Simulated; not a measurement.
# Tl4Gd4S8, r2SCAN: a self-consistent calculation at fixed positions

Program: an electronic-structure code (development build), plane waves with its own PAW datasets. The cell is disordered. It was generated, and needn't be a real material.

## Input

Lengths are in Å, energies in eV and positions fractional. Keys for the starting density, mixing and convergence are left out.

```yaml
crystal:
  lattice:
    - [6.553711, -0.237388, -2.069892]
    - [-0.452538, 7.671589, -0.234674]
    - [0.673124, 0.392859, 7.081346]
  atoms:
    - { symbol: Tl, position: [0.67516, 0.650293, 0.146982] }
    - { symbol: Tl, position: [0.27444, 0.078656, 0.34] }
    - { symbol: Tl, position: [0.394377, 0.359052, 0.009441] }
    - { symbol: Tl, position: [0.352796, 0.677104, 0.398902] }
    - { symbol: Gd, position: [0.872127, 0.463375, 0.533452] }
    - { symbol: Gd, position: [0.678246, 0.062813, 0.184452] }
    - { symbol: Gd, position: [0.079959, 0.643977, 0.986816] }
    - { symbol: Gd, position: [0.668767, 0.847664, 0.74707] }
    - { symbol: S, position: [0.634988, 0.220298, 0.79659] }
    - { symbol: S, position: [0.003282, 0.805904, 0.37348] }
    - { symbol: S, position: [0.492644, 0.482888, 0.692329] }
    - { symbol: S, position: [0.028631, 0.316282, 0.201993] }
    - { symbol: S, position: [0.275185, 0.984168, 0.681383] }
    - { symbol: S, position: [0.231485, 0.035259, 0.982132] }
    - { symbol: S, position: [0.935952, 0.088358, 0.572482] }
    - { symbol: S, position: [0.990588, 0.238795, 0.872398] }
kpoints:
  mp_grid: { grid: [3, 3, 3], shift: [0.5, 0.5, 0.0] }
magnetization:
  spin_polarized: false
scf:
  occupations: { method: fermi_dirac }
  lower_state_search: standard
hamiltonian:
  pseudopotentials: { kind: paw }
  xc: r2scan
basis:
  ecutwfc: 500
```

## Result

- Free energy: -90439.1266 eV per cell, -5652.4454 eV per atom (its zero depends on the PAW datasets)
- Energy extrapolated to zero smearing: -90438.8984 eV per cell
- Valence electrons: 172
- k-points at the start of the run: 14
- Spin: not polarised

Electrons near each atom are the smooth valence density's integral over a sphere (radii in Å: Tl 1.40, Gd 1.40, S 1.32). The spheres may overlap, only waves up to 11 Å⁻¹ are summed, and the values aren't ionic charges.

| Atom | Electrons |
|---|---|
| Tl 1 | 11.46 |
| Tl 2 | 11.46 |
| Tl 3 | 11.47 |
| Tl 4 | 11.41 |
| Gd 5 | 15.82 |
| Gd 6 | 15.83 |
| Gd 7 | 15.85 |
| Gd 8 | 15.86 |
| S 9 | 5.37 |
| S 10 | 5.38 |
| S 11 | 5.38 |
| S 12 | 5.39 |
| S 13 | 5.39 |
| S 14 | 5.51 |
| S 15 | 5.38 |
| S 16 | 5.38 |

Long-wave Fourier components of the smooth valence density, as its integral over the cell times exp(-iG·r), in electrons:

| h k l | d, Å | Re | Im |
|---|---|---|---|
| 0 1 0 | 7.663 | 0.13 | 7.07 |
| 0 0 1 | 6.964 | 8.77 | -7.81 |
| 1 0 0 | 6.701 | -1.20 | 9.49 |
| 1 0 -1 | 5.433 | 3.58 | -4.75 |
| 1 -1 0 | 5.255 | -7.11 | 1.89 |
| 0 1 1 | 5.159 | -3.69 | -6.44 |
| 0 1 -1 | 5.148 | 0.04 | 0.46 |
| 1 1 0 | 4.857 | -14.6 | -0.51 |
| 1 -1 -1 | 4.576 | 10.1 | -3.06 |
| 1 0 1 | 4.389 | -13.6 | -2.98 |
| 1 1 -1 | 4.301 | -10.2 | 34.3 |
| 1 -1 1 | 3.895 | 3.72 | 5.33 |
| 0 2 0 | 3.832 | 7.78 | -17.6 |
| 1 1 1 | 3.728 | -5.47 | 26.9 |

This state isn't known to be the ground state.
